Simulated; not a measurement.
# Ru2Sb2Se2, HSE06: a self-consistent calculation at fixed positions

Program: an electronic-structure code (development build), plane waves with its own PAW datasets. The cell is a known structure type with other elements put in, at an estimated volume. It was generated, and needn't be a real material.

## Input

Lengths are in Å, energies in eV and positions fractional. Keys for the starting density, mixing and convergence are left out.

```yaml
crystal:
  lattice:
    - [5.045631, 0.0, 0.0]
    - [0.0, 6.059313, 0.0]
    - [0.0, 0.0, 3.735817]
  atoms:
    - { symbol: Ru, position: [0.2806, 0.0, 0.0] }
    - { symbol: Ru, position: [0.7194, 0.5, 0.5] }
    - { symbol: Sb, position: [0.0412, 0.374, 0.0] }
    - { symbol: Sb, position: [0.9588, 0.874, 0.5] }
    - { symbol: Se, position: [0.454, 0.6337, 0.0] }
    - { symbol: Se, position: [0.546, 0.1337, 0.5] }
kpoints:
  mp_grid: { grid: [2, 2, 3], shift: [0, 0, 0] }
magnetization:
  spin_polarized: false
scf:
  occupations: { method: fermi_dirac }
hamiltonian:
  pseudopotentials: { kind: paw }
  xc: hse06
basis:
  ecutwfc: 420
```

## Result

The hybrid ran on the mesh above. Its free energy and density were then corrected to a 4×3×5 mesh, by adding the change that a PBE run showed between the two meshes.

- Free energy: -35681.2134 eV per cell, -5946.8689 eV per atom (its zero depends on the PAW datasets)
- Valence electrons: 94
- k-points at the start of the run: 8
- Spin: not polarised

Electrons near each atom are the smooth valence density's integral over a sphere (radii in Å: Ru 1.40, Sb 1.40, Se 1.40). The spheres may overlap, only waves up to 11 Å⁻¹ are summed, and the values aren't ionic charges.

| Atom | Electrons |
|---|---|
| Ru 1 | 15.60 |
| Ru 2 | 15.60 |
| Sb 3 | 13.25 |
| Sb 4 | 13.25 |
| Se 5 | 15.36 |
| Se 6 | 15.36 |

Long-wave Fourier components of the smooth valence density, as the integral over the cell of the density times exp(-iG·r), in electrons:

| h k l | d, Å | Re | Im |
|---|---|---|---|
| 1 0 0 | 5.046 | -7.95 | 0.00 |
| 1 1 0 | 3.877 | 1.36 | -14.6 |
| 1 -1 0 | 3.877 | -1.36 | -14.6 |
| 0 1 1 | 3.180 | -7.54 | 3.51 |
| 0 1 -1 | 3.180 | -7.54 | 3.51 |
| 0 2 0 | 3.030 | 17.0 | -3.85 |
| 1 0 1 | 3.002 | 0.00 | -29.8 |
| 1 0 -1 | 3.002 | 0.00 | -29.8 |
| 1 1 1 | 2.690 | -1.30 | -25.4 |
| 1 1 -1 | 2.690 | -1.30 | -25.4 |
| 1 -1 1 | 2.690 | -1.30 | 25.4 |
| 1 -1 -1 | 2.690 | -1.30 | 25.4 |
| 1 2 0 | 2.597 | -1.27 | 33.6 |
| 1 -2 0 | 2.597 | -1.27 | -33.6 |

This state isn't known to be the ground state.
